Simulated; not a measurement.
# Zr4As8, RPBE: a self-consistent calculation at fixed positions

Program: an electronic-structure code (development build), plane waves with its own PAW datasets. The cell is a crystal's, with a point defect. It was generated, and needn't be a real material.

## Input

Lengths are in Å, energies in eV and positions fractional. Keys for the starting density, mixing and convergence are left out.

```yaml
crystal:
  lattice:
    - [9.126868, 0.115605, -0.176254]
    - [0.087097, 6.744423, -0.130159]
    - [-0.072028, -0.070601, 3.713703]
  atoms:
    - { symbol: Zr, position: [0.832021, 0.236751, 0.250855] }
    - { symbol: Zr, position: [0.155132, 0.772188, 0.755365] }
    - { symbol: Zr, position: [0.347374, 0.27706, 0.775906] }
    - { symbol: As, position: [0.662175, 0.713105, 0.254067] }
    - { symbol: As, position: [0.154593, 0.080242, 0.233024] }
    - { symbol: As, position: [0.85193, 0.910472, 0.760819] }
    - { symbol: As, position: [0.650505, 0.41689, 0.752338] }
    - { symbol: As, position: [0.345444, 0.598791, 0.262182] }
    - { symbol: Zr, position: [0.550372, 0.114898, 0.245403] }
    - { symbol: As, position: [0.451997, 0.876047, 0.740019] }
    - { symbol: As, position: [0.046512, 0.385177, 0.749946] }
    - { symbol: As, position: [0.965368, 0.627522, 0.266582] }
kpoints:
  mp_grid: { grid: [2, 3, 5], shift: [0.5, 0.0, 0.5] }
magnetization:
  spin_polarized: false
scf:
  occupations: { method: fermi_dirac, width: 0.1295 }
  lower_state_search: "off"
hamiltonian:
  pseudopotentials: { kind: paw }
  xc: rpbe
basis:
  ecutwfc: 420
```

## Result

- Free energy: -55662.0005 eV per cell, -4638.5000 eV per atom (its zero depends on the PAW datasets)
- Energy extrapolated to zero smearing: -55661.8126 eV per cell
- Valence electrons: 168
- k-points at the start of the run: 15
- Spin: not polarised

Electrons near each atom are the smooth valence density's integral over a sphere (radii in Å: Zr 1.40, As 1.40). The spheres may overlap, only waves up to 11 Å⁻¹ are summed, and the values aren't ionic charges.

| Atom | Electrons |
|---|---|
| Zr 1 | 10.14 |
| Zr 2 | 10.17 |
| Zr 3 | 10.17 |
| As 4 | 13.85 |
| As 5 | 14.10 |
| As 6 | 14.04 |
| As 7 | 14.21 |
| As 8 | 14.12 |
| Zr 9 | 10.37 |
| As 10 | 14.27 |
| As 11 | 14.18 |
| As 12 | 14.23 |

Long-wave Fourier components of the smooth valence density, as its integral over the cell times exp(-iG·r), in electrons:

| h k l | d, Å | Re | Im |
|---|---|---|---|
| 1 0 0 | 9.120 | 1.45 | 1.18 |
| 0 1 0 | 6.739 | -4.35 | 8.55 |
| 1 1 0 | 5.484 | -6.13 | -4.80 |
| 1 -1 0 | 5.358 | -2.92 | 0.18 |
| 2 0 0 | 4.560 | 6.14 | -3.10 |
| 2 1 0 | 3.820 | -9.74 | 6.15 |
| 2 -1 0 | 3.734 | 5.69 | 2.09 |
| 0 0 1 | 3.710 | 0.72 | 0.05 |
| 1 0 -1 | 3.483 | -1.33 | 0.69 |
| 1 0 1 | 3.392 | 1.94 | -2.50 |
| 0 2 0 | 3.370 | -7.58 | 1.94 |
| 0 1 -1 | 3.303 | -4.64 | -5.96 |
| 0 1 1 | 3.199 | 9.67 | -0.26 |
| 1 2 0 | 3.186 | -9.44 | -4.84 |

This state isn't known to be the ground state.
